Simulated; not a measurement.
# Fe7Ti4Te, PBE: a self-consistent calculation at fixed positions

Program: an electronic-structure code (development build), plane waves with its own PAW datasets. The cell is a crystal's, with a point defect. It was generated, and needn't be a real material.

## Input

Lengths are in Å, energies in eV and positions fractional. Keys for the starting density, mixing and convergence are left out.

```yaml
crystal:
  lattice:
    - [4.98319, -0.150357, -0.073335]
    - [-2.621808, 4.4431, -0.101829]
    - [-0.119773, -0.26119, 8.25571]
  atoms:
    - { symbol: Fe, position: [0.073219, 0.014344, 0.016754] }
    - { symbol: Fe, position: [0.992431, 0.981125, 0.511498] }
    - { symbol: Ti, position: [0.326304, 0.655286, 0.071105] }
    - { symbol: Ti, position: [0.696325, 0.376222, 0.55025] }
    - { symbol: Ti, position: [0.377568, 0.745881, 0.406112] }
    - { symbol: Ti, position: [0.675386, 0.33967, 0.935917] }
    - { symbol: Fe, position: [0.815881, 0.607472, 0.247152] }
    - { symbol: Fe, position: [0.174283, 0.862797, 0.749202] }
    - { symbol: Fe, position: [0.356695, 0.224395, 0.217877] }
    - { symbol: Fe, position: [0.178469, 0.314898, 0.720964] }
    - { symbol: Te, position: [0.836637, 0.17836, 0.274467] }
    - { symbol: Fe, position: [0.60162, 0.800833, 0.734153] }
kpoints:
  mp_grid: { grid: [4, 4, 3], shift: [0.5, 0.5, 0.5] }
magnetization:
  spin_polarized: false
scf:
  occupations: { method: fermi_dirac }
  lower_state_search: "off"
hamiltonian:
  pseudopotentials: { kind: paw }
  xc: pbe
basis:
  ecutwfc: 420
```

## Result

- Free energy: -48339.8271 eV per cell, -4028.3189 eV per atom (its zero depends on the PAW datasets)
- Energy extrapolated to zero smearing: -48339.5191 eV per cell
- Valence electrons: 176
- k-points at the start of the run: 24
- Spin: not polarised

Electrons near each atom are the smooth valence density's integral over a sphere (radii in Å: Fe 1.40, Ti 1.40, Te 1.40). The spheres may overlap, only waves up to 11 Å⁻¹ are summed, and the values aren't ionic charges.

| Atom | Electrons |
|---|---|
| Fe 1 | 16.06 |
| Fe 2 | 16.02 |
| Ti 3 | 10.81 |
| Ti 4 | 10.79 |
| Ti 5 | 10.98 |
| Ti 6 | 10.69 |
| Fe 7 | 16.33 |
| Fe 8 | 15.85 |
| Fe 9 | 16.61 |
| Fe 10 | 15.89 |
| Te 11 | 14.65 |
| Fe 12 | 15.74 |

Long-wave Fourier components of the smooth valence density, as its integral over the cell times exp(-iG·r), in electrons:

| h k l | d, Å | Re | Im |
|---|---|---|---|
| 0 0 1 | 8.240 | -2.90 | -2.96 |
| 1 -1 0 | 4.439 | 20.8 | -9.72 |
| 0 1 0 | 4.355 | 14.5 | -1.95 |
| 1 0 0 | 4.210 | 11.9 | -7.11 |
| 0 0 2 | 4.120 | -26.6 | -11.8 |
| 0 1 -1 | 3.958 | 9.74 | -13.3 |
| 1 -1 1 | 3.915 | -10.1 | -4.60 |
| 1 -1 -1 | 3.901 | 11.3 | -11.7 |
| 1 0 -1 | 3.841 | -16.9 | -11.4 |
| 0 1 1 | 3.752 | -14.8 | 4.38 |
| 1 0 1 | 3.663 | 10.5 | -10.0 |
| 0 1 -2 | 3.095 | 13.6 | -0.70 |
| 1 0 -2 | 3.034 | 19.7 | 5.85 |
| 1 -1 2 | 3.026 | -0.07 | -20.0 |

This state isn't known to be the ground state.
